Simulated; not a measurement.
# CsTa2Sn2, PBEsol with spin-orbit coupling: a self-consistent calculation at fixed positions

Program: an electronic-structure code (development build), plane waves with its own PAW datasets. The cell is a known structure type with other elements put in, at an estimated volume. It was generated, and needn't be a real material.

## Input

Lengths are in Å, energies in eV and positions fractional. Keys for the starting density, mixing and convergence are left out.

```yaml
crystal:
  lattice:
    - [0.0, 4.845398, 0.0]
    - [4.845398, 0.0, 0.0]
    - [2.422699, 2.422699, -5.716763]
  atoms:
    - { symbol: Cs, position: [0.0, 0.0, 0.0] }
    - { symbol: Ta, position: [0.75, 0.25, 0.5] }
    - { symbol: Ta, position: [0.25, 0.75, 0.5] }
    - { symbol: Sn, position: [0.376, 0.376, 0.248] }
    - { symbol: Sn, position: [0.624, 0.624, 0.752] }
kpoints:
  mp_grid: { grid: [4, 4, 3], shift: [0.5, 0.5, 0.0] }
magnetization:
  noncollinear: true
  spin_orbit: true
scf:
  occupations: { method: fermi_dirac }
hamiltonian:
  pseudopotentials: { kind: paw_fr }
  xc: pbesol
basis:
  ecutwfc: 420
```

## Result

- Free energy: -37147.6512 eV per cell, -7429.5302 eV per atom (its zero depends on the PAW datasets)
- Energy extrapolated to zero smearing: -37147.5634 eV per cell
- Valence electrons: 63
- k-points at the start of the run: 16
- Spin: spinor wavefunctions, with every site's spin moment under 0.01 μB

Electrons near each atom are the smooth valence density's integral over a sphere (radii in Å: Cs 1.40, Ta 1.40, Sn 1.40). The spheres may overlap, only waves up to 11 Å⁻¹ are summed, and the values aren't ionic charges.

| Atom | Electrons |
|---|---|
| Cs 1 | 6.73 |
| Ta 2 | 10.99 |
| Ta 3 | 10.99 |
| Sn 4 | 12.55 |
| Sn 5 | 12.55 |

Long-wave Fourier components of the smooth valence density, as its integral over the cell times exp(-iG·r), in electrons:

| h k l | d, Å | Re | Im |
|---|---|---|---|
| 0 0 1 | 5.717 | -14.4 | 0.00 |
| 0 1 0 | 4.461 | -9.92 | 0.00 |
| 0 1 1 | 4.461 | -9.92 | 0.00 |
| 1 0 0 | 4.461 | -9.92 | 0.00 |
| 1 0 1 | 4.461 | -9.92 | 0.00 |
| 1 1 1 | 3.426 | 7.03 | 0.00 |
| 1 -1 0 | 3.426 | 7.03 | 0.00 |
| 0 1 2 | 2.996 | 14.4 | 0.00 |
| 0 1 -1 | 2.996 | 14.4 | 0.00 |
| 1 0 2 | 2.996 | 14.4 | 0.00 |
| 1 0 -1 | 2.996 | 14.4 | 0.00 |
| 1 1 0 | 2.939 | 15.6 | 0.00 |
| 1 1 2 | 2.939 | 15.7 | 0.00 |
| 1 -1 1 | 2.939 | 15.6 | 0.00 |

This state isn't known to be the ground state.
